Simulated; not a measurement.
# Bi2BrDyO4, LDA: a self-consistent calculation at fixed positions

Program: an electronic-structure code (development build), plane waves with its own PAW datasets. The cell is a known structure type with other elements put in, then strained and with its atoms displaced. It was generated, and needn't be a real material.

## Input

Lengths are in Å, energies in eV and positions fractional. Keys for the starting density, mixing and convergence are left out.

```yaml
crystal:
  lattice:
    - [3.834909, 0.074819, -0.011689]
    - [0.074819, 3.728061, 0.01128]
    - [-0.028615, 0.027614, 9.303951]
  atoms:
    - { symbol: Bi, position: [0.487999, 0.450899, 0.752865] }
    - { symbol: Bi, position: [0.525391, 0.489369, 0.272405] }
    - { symbol: Br, position: [0.041691, 0.036119, 0.493487] }
    - { symbol: Dy, position: [0.038735, 0.987702, 0.003601] }
    - { symbol: O, position: [0.479934, 0.970095, 0.865121] }
    - { symbol: O, position: [0.0015, 0.513413, 0.8311] }
    - { symbol: O, position: [0.502585, 0.995239, 0.15992] }
    - { symbol: O, position: [0.971159, 0.487645, 0.162811] }
kpoints:
  mp_grid: { grid: [5, 5, 2], shift: [0.0, 0.5, 0.5] }
magnetization:
  spin_polarized: false
scf:
  occupations: { method: fermi_dirac }
  lower_state_search: "off"
hamiltonian:
  pseudopotentials: { kind: paw }
  xc: lda
basis:
  ecutwfc: 420
```

## Result

- Free energy: -39477.7520 eV per cell, -4934.7190 eV per atom (its zero depends on the PAW datasets)
- Energy extrapolated to zero smearing: -39477.3428 eV per cell
- Valence electrons: 81
- k-points at the start of the run: 25
- Spin: not polarised

Electrons near each atom are the smooth valence density's integral over a sphere (radii in Å: Bi 1.40, Br 1.40, Dy 1.40, O 0.95). The spheres may overlap, only waves up to 11 Å⁻¹ are summed, and the values aren't ionic charges.

| Atom | Electrons |
|---|---|
| Bi 1 | 13.09 |
| Bi 2 | 13.01 |
| Br 3 | 6.05 |
| Dy 4 | 18.03 |
| O 5 | 5.77 |
| O 6 | 5.77 |
| O 7 | 5.72 |
| O 8 | 5.73 |

Long-wave Fourier components of the smooth valence density, as the integral over the cell of the density times exp(-iG·r), in electrons:

| h k l | d, Å | Re | Im |
|---|---|---|---|
| 0 0 1 | 9.304 | 23.5 | -1.02 |
| 0 0 2 | 4.652 | -8.91 | 3.34 |
| 1 0 0 | 3.833 | -1.01 | -3.49 |
| 0 1 0 | 3.726 | -0.26 | -2.16 |
| 1 0 -1 | 3.552 | 7.03 | -2.57 |
| 1 0 1 | 3.536 | 13.6 | -2.50 |
| 0 1 1 | 3.466 | 13.3 | 1.85 |
| 0 1 -1 | 3.451 | 11.6 | 3.40 |
| 0 0 3 | 3.101 | -4.71 | -0.52 |
| 1 0 -2 | 2.967 | 27.0 | -1.42 |
| 1 0 2 | 2.949 | 28.9 | -7.76 |
| 0 1 2 | 2.917 | 30.5 | 0.71 |
| 0 1 -2 | 2.899 | 32.3 | 5.15 |
| 1 1 0 | 2.726 | 10.7 | -3.11 |

This state isn't known to be the ground state. Spin polarisation was switched off, and a magnetic state may lie much lower.
